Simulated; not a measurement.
# O6Ba2MoCo, a composed functional: a self-consistent calculation at fixed positions

Program: an electronic-structure code (development build), plane waves with its own PAW datasets. The cell is disordered. It was generated, and needn't be a real material.

## Input

Lengths are in Å, energies in eV and positions fractional. Keys for the starting density, mixing and convergence are left out.

```yaml
crystal:
  lattice:
    - [5.097484, -0.868809, -0.160232]
    - [-0.402167, 4.963711, 0.42058]
    - [0.067386, 0.335674, 6.103042]
  atoms:
    - { symbol: O, position: [0.854516, 0.789414, 0.435878] }
    - { symbol: O, position: [0.194049, 0.870845, 0.469029] }
    - { symbol: O, position: [0.038519, 0.430077, 0.393079] }
    - { symbol: O, position: [0.084437, 0.333403, 0.131543] }
    - { symbol: O, position: [0.832042, 0.090648, 0.268692] }
    - { symbol: O, position: [0.00217, 0.317105, 0.838317] }
    - { symbol: Ba, position: [0.118028, 0.85721, 0.036497] }
    - { symbol: Ba, position: [0.525244, 0.502774, 0.788926] }
    - { symbol: Mo, position: [0.468746, 0.315436, 0.310365] }
    - { symbol: Co, position: [0.774788, 0.098176, 0.602736] }
kpoints:
  mp_grid: { grid: [4, 4, 3], shift: [0.0, 0.0, 0.0] }
magnetization:
  spin_polarized: false
scf:
  occupations: { method: gaussian, width: 0.2275 }
  lower_state_search: "off"
hamiltonian:
  pseudopotentials: { kind: paw }
  xc: { exchange: { rpw86: 0.5, rpbe: 0.5 }, correlation: pbesol }
basis:
  ecutwfc: 420
```

## Result

- Free energy: -25538.7843 eV per cell, -2553.8784 eV per atom (its zero depends on the PAW datasets)
- Energy extrapolated to zero smearing: -25538.6407 eV per cell
- Valence electrons: 87
- k-points at the start of the run: 26
- Spin: not polarised

Electrons near each atom are the smooth valence density's integral over a sphere (radii in Å: O 0.95, Ba 1.40, Mo 1.40, Co 1.39). The spheres may overlap, only waves up to 11 Å⁻¹ are summed, and the values aren't ionic charges.

| Atom | Electrons |
|---|---|
| O 1 | 5.47 |
| O 2 | 5.41 |
| O 3 | 5.44 |
| O 4 | 5.55 |
| O 5 | 5.51 |
| O 6 | 5.55 |
| Ba 7 | 7.49 |
| Ba 8 | 7.49 |
| Mo 9 | 12.32 |
| Co 10 | 16.61 |

Long-wave Fourier components of the smooth valence density, as its integral over the cell times exp(-iG·r), in electrons:

| h k l | d, Å | Re | Im |
|---|---|---|---|
| 0 0 1 | 6.054 | -16.9 | -7.59 |
| 1 0 0 | 5.011 | 12.9 | 9.04 |
| 0 1 0 | 4.797 | 5.21 | -19.2 |
| 0 1 1 | 4.033 | -13.2 | 4.54 |
| 1 -1 0 | 3.993 | 0.10 | 9.97 |
| 1 0 1 | 3.870 | -7.99 | -15.1 |
| 1 0 -1 | 3.850 | 10.5 | -12.3 |
| 0 1 -1 | 3.535 | -7.20 | -0.86 |
| 1 -1 -1 | 3.512 | 13.6 | 1.59 |
| 1 -1 1 | 3.179 | -5.54 | -6.81 |
| 1 1 0 | 3.103 | 12.8 | 13.6 |
| 0 0 2 | 3.027 | -0.45 | 2.81 |
| 1 1 1 | 2.869 | 0.72 | -7.34 |
| 0 1 2 | 2.731 | 5.40 | -0.40 |

This state isn't known to be the ground state.
